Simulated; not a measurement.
# Hg2I2, PBE0: a self-consistent calculation at fixed positions

Program: an electronic-structure code (development build), plane waves with its own PAW datasets. The cell is a known structure type with other elements put in, at an estimated volume. It was generated, and needn't be a real material.

## Input

Lengths are in Å, energies in eV and positions fractional. Keys for the starting density, mixing and convergence are left out.

```yaml
crystal:
  lattice:
    - [4.529749, 0.0, 0.0]
    - [2.264875, -6.403103, 0.0]
    - [0.0, 0.0, -5.193848]
  atoms:
    - { symbol: Hg, position: [0.392, 0.216, 0.75] }
    - { symbol: Hg, position: [0.608, 0.784, 0.25] }
    - { symbol: I, position: [0.133, 0.734, 0.75] }
    - { symbol: I, position: [0.867, 0.266, 0.25] }
kpoints:
  mp_grid: { grid: [3, 2, 2], shift: [0, 0, 0] }
magnetization:
  spin_polarized: false
scf:
  occupations: { method: fermi_dirac, width: 0.0142 }
hamiltonian:
  pseudopotentials: { kind: paw }
  xc: pbe0
basis:
  ecutwfc: 420
```

## Result

The hybrid ran on the mesh above. Its free energy and density were then corrected to a 4×3×4 mesh, by adding the change that a PBE run showed between the two meshes.

- Free energy: -42660.5694 eV per cell, -10665.1424 eV per atom (its zero depends on the PAW datasets)
- Valence electrons: 74
- k-points at the start of the run: 8
- Spin: not polarised

Electrons near each atom are the smooth valence density's integral over a sphere (radii in Å: Hg 1.40, I 1.40). The spheres may overlap, only waves up to 11 Å⁻¹ are summed, and the values aren't ionic charges.

| Atom | Electrons |
|---|---|
| Hg 1 | 18.36 |
| Hg 2 | 18.36 |
| I 3 | 14.99 |
| I 4 | 14.99 |

Long-wave Fourier components of the smooth valence density, as its integral over the cell times exp(-iG·r), in electrons:

| h k l | d, Å | Re | Im |
|---|---|---|---|
| 0 1 0 | 6.403 | 4.55 | 0.00 |
| 1 0 0 | 4.271 | -7.01 | 0.00 |
| 1 1 0 | 4.271 | -7.01 | 0.00 |
| 0 1 1 | 4.034 | 4.82 | 0.00 |
| 0 1 -1 | 4.034 | -4.82 | 0.00 |
| 1 0 1 | 3.299 | 33.0 | 0.00 |
| 1 0 -1 | 3.299 | -33.0 | 0.00 |
| 1 1 1 | 3.299 | -33.0 | 0.00 |
| 1 1 -1 | 3.299 | 33.0 | 0.00 |
| 0 2 0 | 3.202 | -44.8 | 0.00 |
| 1 2 0 | 3.107 | -5.12 | 0.00 |
| 1 -1 0 | 3.107 | -5.12 | 0.00 |
| 0 2 1 | 2.725 | 13.2 | 0.00 |
| 0 2 -1 | 2.725 | -13.2 | 0.00 |

This state isn't known to be the ground state.
